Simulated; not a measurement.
# CsZn4As3F6BaPb, PBE: a self-consistent calculation at fixed positions

Program: an electronic-structure code (development build), plane waves with its own PAW datasets. The cell is a stack of two films. It was generated, and needn't be a real material.

## Input

Lengths are in Å, energies in eV and positions fractional. Keys for the starting density, mixing and convergence are left out.

```yaml
crystal:
  lattice:
    - [4.610249, 0.118652, -0.065215]
    - [-0.416306, -4.503333, -0.042682]
    - [-0.220294, 0.159038, 14.877235]
  atoms:
    - { symbol: Cs, position: [0.983611, 0.837754, 0.511251] }
    - { symbol: Zn, position: [0.490517, 0.836552, 0.315479] }
    - { symbol: Zn, position: [0.996271, 0.347228, 0.318764] }
    - { symbol: Zn, position: [0.48439, 0.829895, 0.132078] }
    - { symbol: Zn, position: [0.978878, 0.352963, 0.135038] }
    - { symbol: As, position: [0.497257, 0.339371, 0.384198] }
    - { symbol: As, position: [0.465241, 0.333478, 0.059643] }
    - { symbol: As, position: [0.015337, 0.843539, 0.222264] }
    - { symbol: F, position: [0.047303, 0.659818, 0.682135] }
    - { symbol: F, position: [0.642499, 0.083363, 0.674794] }
    - { symbol: F, position: [0.972625, 0.00207, 0.90277] }
    - { symbol: F, position: [0.451208, 0.883572, 0.854354] }
    - { symbol: F, position: [0.519888, 0.537853, 0.632779] }
    - { symbol: F, position: [0.855267, 0.466365, 0.852471] }
    - { symbol: Ba, position: [0.224282, 0.270558, 0.771332] }
    - { symbol: Pb, position: [0.676155, 0.702809, 0.955756] }
kpoints:
  mp_grid: { grid: [4, 4, 2], shift: [0.0, 0.0, 0.0] }
magnetization:
  spin_polarized: false
scf:
  occupations: { method: fermi_dirac }
  lower_state_search: "off"
hamiltonian:
  pseudopotentials: { kind: paw }
  xc: pbe
basis:
  ecutwfc: 420
```

## Result

- Free energy: -56222.1314 eV per cell, -3513.8832 eV per atom (its zero depends on the PAW datasets)
- Energy extrapolated to zero smearing: -56222.0029 eV per cell
- Valence electrons: 168
- k-points at the start of the run: 20
- Spin: not polarised

Electrons near each atom are the smooth valence density's integral over a sphere (radii in Å: Cs 1.40, Zn 1.40, As 1.40, F 0.96, Ba 1.40, Pb 1.40). The spheres may overlap, only waves up to 11 Å⁻¹ are summed, and the values aren't ionic charges.

| Atom | Electrons |
|---|---|
| Cs 1 | 6.71 |
| Zn 2 | 11.28 |
| Zn 3 | 11.24 |
| Zn 4 | 11.33 |
| Zn 5 | 11.25 |
| As 6 | 14.14 |
| As 7 | 14.27 |
| As 8 | 14.17 |
| F 9 | 6.62 |
| F 10 | 6.54 |
| F 11 | 6.73 |
| F 12 | 6.73 |
| F 13 | 6.49 |
| F 14 | 6.73 |
| Ba 15 | 7.43 |
| Pb 16 | 12.33 |

Long-wave Fourier components of the smooth valence density, as its integral over the cell times exp(-iG·r), in electrons:

| h k l | d, Å | Re | Im |
|---|---|---|---|
| 0 0 1 | 14.870 | 20.4 | -22.0 |
| 0 0 2 | 7.435 | -19.3 | 3.57 |
| 0 0 3 | 4.957 | 12.6 | -1.55 |
| 1 0 0 | 4.578 | -10.6 | 7.80 |
| 0 1 0 | 4.490 | -7.86 | 5.13 |
| 1 0 -1 | 4.414 | 3.30 | 5.95 |
| 1 0 1 | 4.338 | -7.71 | 5.63 |
| 0 1 -1 | 4.325 | 4.35 | 4.52 |
| 0 1 1 | 4.272 | -0.75 | 3.86 |
| 1 0 -2 | 3.954 | -14.3 | 11.2 |
| 0 1 -2 | 3.882 | -12.1 | -7.05 |
| 1 0 2 | 3.845 | -23.6 | 7.83 |
| 0 1 2 | 3.806 | -3.06 | -1.42 |
| 0 0 4 | 3.717 | -33.2 | -1.09 |

This state isn't known to be the ground state.
